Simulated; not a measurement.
# TeNb3, PBE: a self-consistent calculation at fixed positions

Program: an electronic-structure code (development build), plane waves with its own PAW datasets. The cell is a known structure type with other elements put in, at an estimated volume. It was generated, and needn't be a real material.

## Input

Lengths are in Å, energies in eV and positions fractional. Keys for the starting density, mixing and convergence are left out.

```yaml
crystal:
  lattice:
    - [4.601814, 0.0, 0.0]
    - [0.0, 4.601814, 0.0]
    - [0.0, 0.0, 4.601814]
  atoms:
    - { symbol: Te, position: [0.0, 0.0, 0.0] }
    - { symbol: Nb, position: [0.0, 0.5, 0.5] }
    - { symbol: Nb, position: [0.5, 0.0, 0.5] }
    - { symbol: Nb, position: [0.5, 0.5, 0.0] }
kpoints:
  mp_grid: { grid: [4, 4, 4], shift: [0.5, 0.5, 0.5] }
magnetization:
  spin_polarized: false
scf:
  occupations: { method: methfessel_paxton, width: 0.2596 }
  lower_state_search: "off"
hamiltonian:
  pseudopotentials: { kind: paw }
  xc: pbe
basis:
  ecutwfc: 420
```

## Result

- Free energy: -20634.5997 eV per cell, -5158.6499 eV per atom (its zero depends on the PAW datasets)
- Energy extrapolated to zero smearing: -20634.6023 eV per cell
- Valence electrons: 55
- k-points at the start of the run: 4
- Spin: not polarised

Electrons near each atom are the smooth valence density's integral over a sphere (radii in Å: Te 1.40, Nb 1.40). The spheres may overlap, only waves up to 11 Å⁻¹ are summed, and the values aren't ionic charges.

| Atom | Electrons |
|---|---|
| Te 1 | 14.00 |
| Nb 2 | 11.01 |
| Nb 3 | 11.01 |
| Nb 4 | 11.01 |

Long-wave Fourier components of the smooth valence density, as its integral over the cell times exp(-iG·r), in electrons:

| h k l | d, Å | Re | Im |
|---|---|---|---|
| 0 0 1 | 4.602 | 2.67 | 0.00 |
| 0 1 0 | 4.602 | 2.67 | 0.00 |
| 1 0 0 | 4.602 | 2.67 | 0.00 |
| 0 1 1 | 3.254 | 2.74 | 0.00 |
| 0 1 -1 | 3.254 | 2.74 | 0.00 |
| 1 0 1 | 3.254 | 2.74 | 0.00 |
| 1 0 -1 | 3.254 | 2.74 | 0.00 |
| 1 1 0 | 3.254 | 2.74 | 0.00 |
| 1 -1 0 | 3.254 | 2.74 | 0.00 |
| 1 1 1 | 2.657 | 25.6 | 0.00 |
| 1 1 -1 | 2.657 | 25.6 | 0.00 |
| 1 -1 1 | 2.657 | 25.6 | 0.00 |
| 1 -1 -1 | 2.657 | 25.6 | 0.00 |
| 0 0 2 | 2.301 | 21.2 | 0.00 |

This state isn't known to be the ground state.
